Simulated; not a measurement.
# Si4Nb4Ir4, PBE: a self-consistent calculation at fixed positions

Program: an electronic-structure code (development build), plane waves with its own PAW datasets. The cell is a known structure type with other elements put in, then strained and with its atoms displaced. It was generated, and needn't be a real material.

## Input

Lengths are in Å, energies in eV and positions fractional. Keys for the starting density, mixing and convergence are left out.

```yaml
crystal:
  lattice:
    - [6.376093, 0.032468, 0.089348]
    - [0.019268, 3.667024, -0.025895]
    - [0.101763, -0.049697, 7.047659]
  atoms:
    - { symbol: Si, position: [0.681776, 0.223458, 0.332279] }
    - { symbol: Si, position: [0.718661, 0.752449, 0.89387] }
    - { symbol: Si, position: [0.215586, 0.269704, 0.08391] }
    - { symbol: Si, position: [0.281867, 0.701543, 0.648408] }
    - { symbol: Nb, position: [0.012475, 0.24134, 0.670871] }
    - { symbol: Nb, position: [0.501748, 0.7988, 0.154854] }
    - { symbol: Nb, position: [0.488607, 0.221629, 0.8341] }
    - { symbol: Nb, position: [0.016954, 0.704956, 0.34532] }
    - { symbol: Ir, position: [0.338249, 0.263773, 0.476236] }
    - { symbol: Ir, position: [0.083547, 0.684149, 0.899829] }
    - { symbol: Ir, position: [0.838536, 0.28257, 0.047433] }
    - { symbol: Ir, position: [0.648732, 0.781282, 0.591292] }
kpoints:
  mp_grid: { grid: [3, 5, 3], shift: [0.0, 0.5, 0.0] }
magnetization:
  spin_polarized: false
scf:
  occupations: { method: fermi_dirac }
  lower_state_search: "off"
hamiltonian:
  pseudopotentials: { kind: paw }
  xc: pbe
basis:
  ecutwfc: 420
```

## Result

- Free energy: -68493.3650 eV per cell, -5707.7804 eV per atom (its zero depends on the PAW datasets)
- Energy extrapolated to zero smearing: -68493.2687 eV per cell
- Valence electrons: 136
- k-points at the start of the run: 23
- Spin: not polarised

Electrons near each atom are the smooth valence density's integral over a sphere (radii in Å: Si 1.40, Nb 1.40, Ir 1.40). The spheres may overlap, only waves up to 11 Å⁻¹ are summed, and the values aren't ionic charges.

| Atom | Electrons |
|---|---|
| Si 1 | 4.36 |
| Si 2 | 5.45 |
| Si 3 | 4.31 |
| Si 4 | 5.56 |
| Nb 5 | 11.97 |
| Nb 6 | 11.84 |
| Nb 7 | 12.03 |
| Nb 8 | 11.36 |
| Ir 9 | 16.75 |
| Ir 10 | 17.07 |
| Ir 11 | 16.91 |
| Ir 12 | 16.52 |

Long-wave Fourier components of the smooth valence density, as the integral over the cell of the density times exp(-iG·r), in electrons:

| h k l | d, Å | Re | Im |
|---|---|---|---|
| 0 0 1 | 7.045 | 1.12 | 11.8 |
| 1 0 0 | 6.374 | 2.13 | 1.64 |
| 1 0 1 | 4.795 | 11.8 | 10.3 |
| 1 0 -1 | 4.661 | 8.85 | 6.98 |
| 0 1 0 | 3.667 | -4.20 | -1.53 |
| 0 0 2 | 3.522 | 14.4 | -2.44 |
| 0 1 -1 | 3.272 | -8.01 | -0.96 |
| 0 1 1 | 3.233 | 1.08 | -0.46 |
| 1 1 0 | 3.193 | -15.1 | 5.60 |
| 2 0 0 | 3.187 | 17.0 | -3.81 |
| 1 -1 0 | 3.164 | -6.56 | 1.82 |
| 1 0 2 | 3.121 | 16.0 | 10.8 |
| 1 0 -2 | 3.046 | -16.6 | -8.76 |
| 2 0 1 | 2.935 | 18.0 | 5.29 |

This state isn't known to be the ground state.
